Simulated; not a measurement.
# HZrF6, BLYP: a self-consistent calculation at fixed positions

Program: an electronic-structure code (development build), plane waves with its own PAW datasets. The cell is a known structure type with other elements put in, then strained and with its atoms displaced. It was generated, and needn't be a real material.

## Input

Lengths are in Å, energies in eV and positions fractional. Keys for the starting density, mixing and convergence are left out.

```yaml
crystal:
  lattice:
    - [0.075574, 3.881871, 3.924646]
    - [3.981524, -0.023861, 4.024081]
    - [3.941315, 3.941097, 0.016348]
  atoms:
    - { symbol: H, position: [0.992508, 0.015337, 0.00365] }
    - { symbol: Zr, position: [0.503517, 0.497584, 0.497368] }
    - { symbol: F, position: [0.735035, 0.253453, 0.291326] }
    - { symbol: F, position: [0.23779, 0.747719, 0.253643] }
    - { symbol: F, position: [0.26532, 0.786456, 0.722848] }
    - { symbol: F, position: [0.729179, 0.249586, 0.781542] }
    - { symbol: F, position: [0.239144, 0.259806, 0.744531] }
    - { symbol: F, position: [0.75292, 0.768592, 0.250923] }
kpoints:
  mp_grid: { grid: [4, 4, 4], shift: [0.0, 0.5, 0.0] }
magnetization:
  spin_polarized: false
scf:
  occupations: { method: fermi_dirac }
  lower_state_search: "off"
hamiltonian:
  pseudopotentials: { kind: paw }
  xc: blyp
basis:
  ecutwfc: 420
```

## Result

- Free energy: -9078.0238 eV per cell, -1134.7530 eV per atom (its zero depends on the PAW datasets)
- Energy extrapolated to zero smearing: -9077.9034 eV per cell
- Valence electrons: 55
- k-points at the start of the run: 32
- Spin: not polarised

Electrons near each atom are the smooth valence density's integral over a sphere (radii in Å: H 0.66, Zr 1.40, F 0.96). The spheres may overlap, only waves up to 11 Å⁻¹ are summed, and the values aren't ionic charges.

| Atom | Electrons |
|---|---|
| H 1 | 0.22 |
| Zr 2 | 10.94 |
| F 3 | 6.80 |
| F 4 | 6.64 |
| F 5 | 6.61 |
| F 6 | 6.64 |
| F 7 | 6.65 |
| F 8 | 6.60 |

Long-wave Fourier components of the smooth valence density, as its integral over the cell times exp(-iG·r), in electrons:

| h k l | d, Å | Re | Im |
|---|---|---|---|
| 0 1 0 | 4.609 | -6.07 | -0.40 |
| 1 1 1 | 4.572 | -5.83 | -0.16 |
| 0 0 1 | 4.547 | -9.47 | -0.14 |
| 1 0 0 | 4.457 | -8.53 | 0.17 |
| 1 1 0 | 3.964 | 19.7 | 0.58 |
| 1 0 1 | 3.923 | 19.8 | -0.02 |
| 0 1 1 | 3.922 | 20.0 | 0.09 |
| 1 2 1 | 2.830 | -4.21 | 4.75 |
| 0 1 -1 | 2.818 | -5.19 | -0.99 |
| 1 1 2 | 2.787 | -4.20 | 3.08 |
| 1 -1 0 | 2.760 | -4.78 | -1.27 |
| 2 1 1 | 2.759 | -4.83 | -2.68 |
| 1 0 -1 | 2.748 | -4.59 | 1.44 |
| 1 2 0 | 2.418 | -2.35 | -0.63 |

This state isn't known to be the ground state.
